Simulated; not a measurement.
# As2Mn2O7, r2SCAN: a self-consistent calculation at fixed positions

Program: an electronic-structure code (development build), plane waves with its own PAW datasets. The cell is strained, with displaced atoms. It was generated, and needn't be a real material.

## Input

Lengths are in Å, energies in eV and positions fractional. Keys for the starting density, mixing and convergence are left out.

```yaml
crystal:
  lattice:
    - [3.317157, 4.328824, -0.003167]
    - [3.337296, -4.344339, -0.001828]
    - [1.046443, -0.001716, -4.610531]
  atoms:
    - { symbol: As, position: [0.754329, 0.765138, 0.427194] }
    - { symbol: As, position: [0.21819, 0.243921, 0.593533] }
    - { symbol: Mn, position: [0.676186, 0.269624, 0.040614] }
    - { symbol: Mn, position: [0.29802, 0.673162, 0.991234] }
    - { symbol: O, position: [0.588962, 0.572232, 0.710885] }
    - { symbol: O, position: [0.379519, 0.412632, 0.264613] }
    - { symbol: O, position: [0.989452, 0.00606, 0.479587] }
    - { symbol: O, position: [0.607032, 0.937653, 0.226032] }
    - { symbol: O, position: [0.093312, 0.411026, 0.78443] }
    - { symbol: O, position: [0.392199, 0.051437, 0.79859] }
    - { symbol: O, position: [0.92833, 0.620071, 0.259021] }
kpoints:
  mp_grid: { grid: [4, 4, 4], shift: [0.5, 0.0, 0.5] }
magnetization:
  spin_polarized: false
scf:
  occupations: { method: methfessel_paxton, width: 0.0986 }
  lower_state_search: "off"
hamiltonian:
  pseudopotentials: { kind: paw }
  xc: r2scan
basis:
  ecutwfc: 500
```

## Result

- Free energy: -21507.5422 eV per cell, -1955.2311 eV per atom (its zero depends on the PAW datasets)
- Energy extrapolated to zero smearing: -21507.5397 eV per cell
- Valence electrons: 102
- k-points at the start of the run: 32
- Spin: not polarised

Electrons near each atom are the smooth valence density's integral over a sphere (radii in Å: As 1.40, Mn 1.40, O 0.95). The spheres may overlap, only waves up to 11 Å⁻¹ are summed, and the values aren't ionic charges.

| Atom | Electrons |
|---|---|
| As 1 | 17.77 |
| As 2 | 16.52 |
| Mn 3 | 14.38 |
| Mn 4 | 14.50 |
| O 5 | 5.94 |
| O 6 | 5.84 |
| O 7 | 5.98 |
| O 8 | 5.88 |
| O 9 | 5.93 |
| O 10 | 5.67 |
| O 11 | 5.91 |

Long-wave Fourier components of the smooth valence density, as its integral over the cell times exp(-iG·r), in electrons:

| h k l | d, Å | Re | Im |
|---|---|---|---|
| 0 1 0 | 5.207 | -8.42 | -0.85 |
| 1 0 0 | 5.184 | -9.00 | -1.71 |
| 0 0 1 | 4.610 | -0.13 | -2.28 |
| 1 -1 0 | 4.337 | 10.6 | 5.59 |
| 0 1 1 | 3.804 | 2.14 | -4.13 |
| 1 0 1 | 3.796 | 3.91 | -3.13 |
| 1 1 0 | 3.244 | -9.01 | 6.31 |
| 0 1 -1 | 3.182 | -20.5 | -1.03 |
| 1 0 -1 | 3.176 | -31.6 | -4.14 |
| 1 -1 1 | 3.159 | -42.5 | 1.90 |
| 1 -1 -1 | 3.158 | -39.0 | -1.88 |
| 1 1 1 | 2.983 | 42.7 | 3.95 |
| 1 -2 0 | 2.645 | 8.46 | -3.98 |
| 2 -1 0 | 2.636 | 17.9 | 0.01 |

This state isn't known to be the ground state.
